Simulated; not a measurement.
# Ca2C2O5, PBE: a self-consistent calculation at fixed positions

Program: an electronic-structure code (development build), plane waves with its own PAW datasets. The cell is a crystal's, with a point defect. It was generated, and needn't be a real material.

## Input

Lengths are in Å, energies in eV and positions fractional. Keys for the starting density, mixing and convergence are left out.

```yaml
crystal:
  lattice:
    - [4.994502, -0.046325, 2.0e-05]
    - [-2.53737, 4.304763, 0.054364]
    - [-2.510601, 1.521921, 5.69891]
  atoms:
    - { symbol: Ca, position: [0.007254, 0.002352, 0.006725] }
    - { symbol: Ca, position: [0.502969, 0.498348, 0.50097] }
    - { symbol: C, position: [0.255364, 0.761071, 0.74979] }
    - { symbol: C, position: [0.742794, 0.24724, 0.246045] }
    - { symbol: O, position: [0.495583, 0.738192, 0.752352] }
    - { symbol: O, position: [0.242704, 0.000372, 0.753126] }
    - { symbol: O, position: [0.996126, 0.496641, 0.749471] }
    - { symbol: O, position: [0.490767, 0.25546, 0.251709] }
    - { symbol: O, position: [0.01225, 0.521665, 0.24541] }
kpoints:
  mp_grid: { grid: [4, 4, 3], shift: [0.5, 0.0, 0.0] }
magnetization:
  spin_polarized: false
scf:
  occupations: { method: fermi_dirac }
  lower_state_search: "off"
hamiltonian:
  pseudopotentials: { kind: paw }
  xc: pbe
basis:
  ecutwfc: 420
```

## Result

- Free energy: -6977.9818 eV per cell, -775.3313 eV per atom (its zero depends on the PAW datasets)
- Energy extrapolated to zero smearing: -6977.9818 eV per cell
- Valence electrons: 58
- k-points at the start of the run: 24
- Spin: not polarised

Electrons near each atom are the smooth valence density's integral over a sphere (radii in Å: Ca 1.40, C 1.06, O 0.95). The spheres may overlap, only waves up to 11 Å⁻¹ are summed, and the values aren't ionic charges.

| Atom | Electrons |
|---|---|
| Ca 1 | 8.52 |
| Ca 2 | 8.49 |
| C 3 | 6.30 |
| C 4 | 4.87 |
| O 5 | 6.02 |
| O 6 | 6.06 |
| O 7 | 6.00 |
| O 8 | 5.94 |
| O 9 | 5.89 |

Long-wave Fourier components of the smooth valence density, as its integral over the cell times exp(-iG·r), in electrons:

| h k l | d, Å | Re | Im |
|---|---|---|---|
| 0 0 1 | 5.679 | 0.36 | 5.20 |
| 1 -1 -1 | 4.226 | 5.14 | 0.06 |
| 1 0 0 | 4.163 | 0.05 | -5.87 |
| 0 1 0 | 4.127 | -5.37 | 0.20 |
| 0 1 1 | 3.864 | -1.12 | 4.48 |
| 1 -1 0 | 3.854 | -1.04 | -5.75 |
| 1 0 -1 | 3.804 | 3.88 | -0.44 |
| 1 -1 -2 | 3.062 | 23.8 | 4.54 |
| 1 0 1 | 3.038 | 19.6 | -0.42 |
| 0 1 -1 | 2.982 | 23.5 | -3.84 |
| 0 0 2 | 2.840 | -15.1 | -0.53 |
| 0 1 2 | 2.699 | 4.14 | -0.48 |
| 1 -1 1 | 2.666 | -4.33 | -0.10 |
| 1 0 -2 | 2.649 | -0.27 | 5.23 |

This state isn't known to be the ground state.
